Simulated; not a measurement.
# Ta8Al2C6, r2SCAN: a self-consistent calculation at fixed positions

Program: an electronic-structure code (development build), plane waves with its own PAW datasets. The cell matches entry 4307746 of the Crystallography Open Database, at 0.999 times its volume per atom.

## Input

Lengths are in Å, energies in eV and positions fractional. Keys for the starting density, mixing and convergence are left out.

```yaml
crystal:
  lattice:
    - [3.11128903, 0.0, 0.0]
    - [-1.55564452, 2.69445448, 0.0]
    - [0.0, 0.0, 24.10316803]
  atoms:
    - { symbol: Ta, position: [0.3333, 0.6667, 0.0548] }
    - { symbol: Ta, position: [0.6666, 0.3333, 0.5548] }
    - { symbol: Ta, position: [0.3333, 0.6667, 0.4452] }
    - { symbol: Ta, position: [0.6667, 0.3334, 0.9452] }
    - { symbol: Ta, position: [0.0, 0.0, 0.15801] }
    - { symbol: Ta, position: [0.0, 0.0, 0.65801] }
    - { symbol: Ta, position: [0.0, 0.0, 0.34199] }
    - { symbol: Ta, position: [0.0, 0.0, 0.84199] }
    - { symbol: Al, position: [0.3333, 0.6667, 0.25] }
    - { symbol: Al, position: [0.6666, 0.3333, 0.75] }
    - { symbol: C, position: [0.6667, 0.3333, 0.1079] }
    - { symbol: C, position: [0.3334, 0.6667, 0.6079] }
    - { symbol: C, position: [0.6667, 0.3333, 0.3921] }
    - { symbol: C, position: [0.3333, 0.6666, 0.8921] }
    - { symbol: C, position: [0.0, 0.0, 0.0] }
    - { symbol: C, position: [0.0, 0.0, 0.5] }
kpoints:
  mp_grid: { grid: [7, 7, 1], shift: [0.0, 0.0, 0.5] }
magnetization:
  spin_polarized: false
scf:
  occupations: { method: fermi_dirac }
  lower_state_search: "off"
hamiltonian:
  pseudopotentials: { kind: paw }
  xc: r2scan
basis:
  ecutwfc: 500
```

## Result

- Free energy: -82155.9850 eV per cell, -5134.7491 eV per atom (its zero depends on the PAW datasets)
- Energy extrapolated to zero smearing: -82155.8888 eV per cell
- Valence electrons: 134
- k-points at the start of the run: 25
- Spin: not polarised

Electrons near each atom are the smooth valence density's integral over a sphere (radii in Å: Ta 1.40, Al 1.40, C 1.06). The spheres may overlap, only waves up to 11 Å⁻¹ are summed, and the values aren't ionic charges.

| Atom | Electrons |
|---|---|
| Ta 1 | 11.65 |
| Ta 2 | 11.65 |
| Ta 3 | 11.65 |
| Ta 4 | 11.65 |
| Ta 5 | 11.51 |
| Ta 6 | 11.51 |
| Ta 7 | 11.51 |
| Ta 8 | 11.51 |
| Al 9 | 2.19 |
| Al 10 | 2.19 |
| C 11 | 4.19 |
| C 12 | 4.19 |
| C 13 | 4.19 |
| C 14 | 4.19 |
| C 15 | 4.12 |
| C 16 | 4.12 |

Long-wave Fourier components of the smooth valence density, as its integral over the cell times exp(-iG·r), in electrons:

| h k l | d, Å | Re | Im |
|---|---|---|---|
| 0 0 2 | 12.052 | 23.8 | 0.00 |
| 0 0 4 | 6.026 | -22.5 | 0.00 |
| 0 0 6 | 4.017 | 12.9 | 0.00 |
| 0 0 8 | 3.013 | -14.6 | 0.00 |
| 1 -1 0 | 2.695 | 11.1 | 0.00 |
| 1 0 0 | 2.695 | 11.2 | 0.00 |
| 0 1 0 | 2.695 | 11.2 | 0.00 |
| 1 -1 1 | 2.678 | 2.53 | 0.00 |
| 1 -1 -1 | 2.678 | -2.53 | 0.00 |
| 1 0 1 | 2.678 | -2.53 | 0.00 |
| 1 0 -1 | 2.678 | 2.54 | 0.00 |
| 0 1 1 | 2.678 | 2.53 | 0.00 |
| 0 1 -1 | 2.678 | -2.54 | 0.00 |
| 1 -1 2 | 2.630 | -13.9 | 0.00 |

This state isn't known to be the ground state.
